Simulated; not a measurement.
# Tb2Nb2O8, a composed functional: a self-consistent calculation at fixed positions

Program: an electronic-structure code (development build), plane waves with its own PAW datasets. The cell is a known structure type with other elements put in, at an estimated volume. It was generated, and needn't be a real material.

## Input

Lengths are in Å, energies in eV and positions fractional. Keys for the starting density, mixing and convergence are left out.

```yaml
crystal:
  lattice:
    - [-0.410884, 0.0, 5.149196]
    - [5.397767, 0.0, 0.0]
    - [2.493441, 5.577285, 2.574598]
  atoms:
    - { symbol: Tb, position: [0.87901, 0.12901, 0.24198] }
    - { symbol: Tb, position: [0.12099, 0.87099, 0.75802] }
    - { symbol: Nb, position: [0.35628, 0.60628, 0.28744] }
    - { symbol: Nb, position: [0.64372, 0.39372, 0.71256] }
    - { symbol: O, position: [0.49157, 0.28591, 0.43614] }
    - { symbol: O, position: [0.07229, 0.77795, 0.43614] }
    - { symbol: O, position: [0.50843, 0.71409, 0.56386] }
    - { symbol: O, position: [0.92771, 0.22205, 0.56386] }
    - { symbol: O, position: [0.78732, 0.44772, 0.9203] }
    - { symbol: O, position: [0.29238, 0.13198, 0.9203] }
    - { symbol: O, position: [0.21268, 0.55228, 0.0797] }
    - { symbol: O, position: [0.70762, 0.86802, 0.0797] }
kpoints:
  mp_grid: { grid: [4, 4, 3], shift: [0.5, 0.5, 0.5] }
magnetization:
  spin_polarized: false
scf:
  occupations: { method: fermi_dirac }
  lower_state_search: "off"
hamiltonian:
  pseudopotentials: { kind: paw }
  xc: { exchange: rpbe, correlation: vwn5 }
basis:
  ecutwfc: 420
```

## Result

- Free energy: -33896.0419 eV per cell, -2824.6702 eV per atom (its zero depends on the PAW datasets)
- Energy extrapolated to zero smearing: -33895.6071 eV per cell
- Valence electrons: 112
- k-points at the start of the run: 24
- Spin: not polarised

Electrons near each atom are the smooth valence density's integral over a sphere (radii in Å: Tb 1.40, Nb 1.40, O 0.95). The spheres may overlap, only waves up to 11 Å⁻¹ are summed, and the values aren't ionic charges.

| Atom | Electrons |
|---|---|
| Tb 1 | 16.79 |
| Tb 2 | 16.79 |
| Nb 3 | 11.98 |
| Nb 4 | 11.98 |
| O 5 | 5.77 |
| O 6 | 5.77 |
| O 7 | 5.77 |
| O 8 | 5.77 |
| O 9 | 5.78 |
| O 10 | 5.78 |
| O 11 | 5.78 |
| O 12 | 5.78 |

Long-wave Fourier components of the smooth valence density, as its integral over the cell times exp(-iG·r), in electrons:

| h k l | d, Å | Re | Im |
|---|---|---|---|
| 0 0 1 | 5.577 | -4.12 | 0.00 |
| 0 1 0 | 4.846 | 2.29 | 0.00 |
| 0 1 1 | 4.846 | -2.29 | 0.00 |
| 1 0 0 | 4.675 | 8.55 | 0.00 |
| 1 0 1 | 4.675 | 8.55 | 0.00 |
| 1 -1 1 | 3.184 | 38.5 | 0.00 |
| 1 -1 -1 | 3.184 | -38.5 | 0.00 |
| 0 1 2 | 3.059 | -5.58 | 0.00 |
| 0 1 -1 | 3.059 | 5.58 | 0.00 |
| 1 0 2 | 3.014 | -0.73 | 0.00 |
| 1 0 -1 | 3.014 | -0.73 | 0.00 |
| 1 1 0 | 3.013 | 36.0 | 0.00 |
| 1 1 2 | 3.013 | -36.0 | 0.00 |
| 0 0 2 | 2.789 | -11.4 | 0.00 |

A later search on this cell and these settings reached a state 19 meV per atom lower, so the state above isn't the ground state.
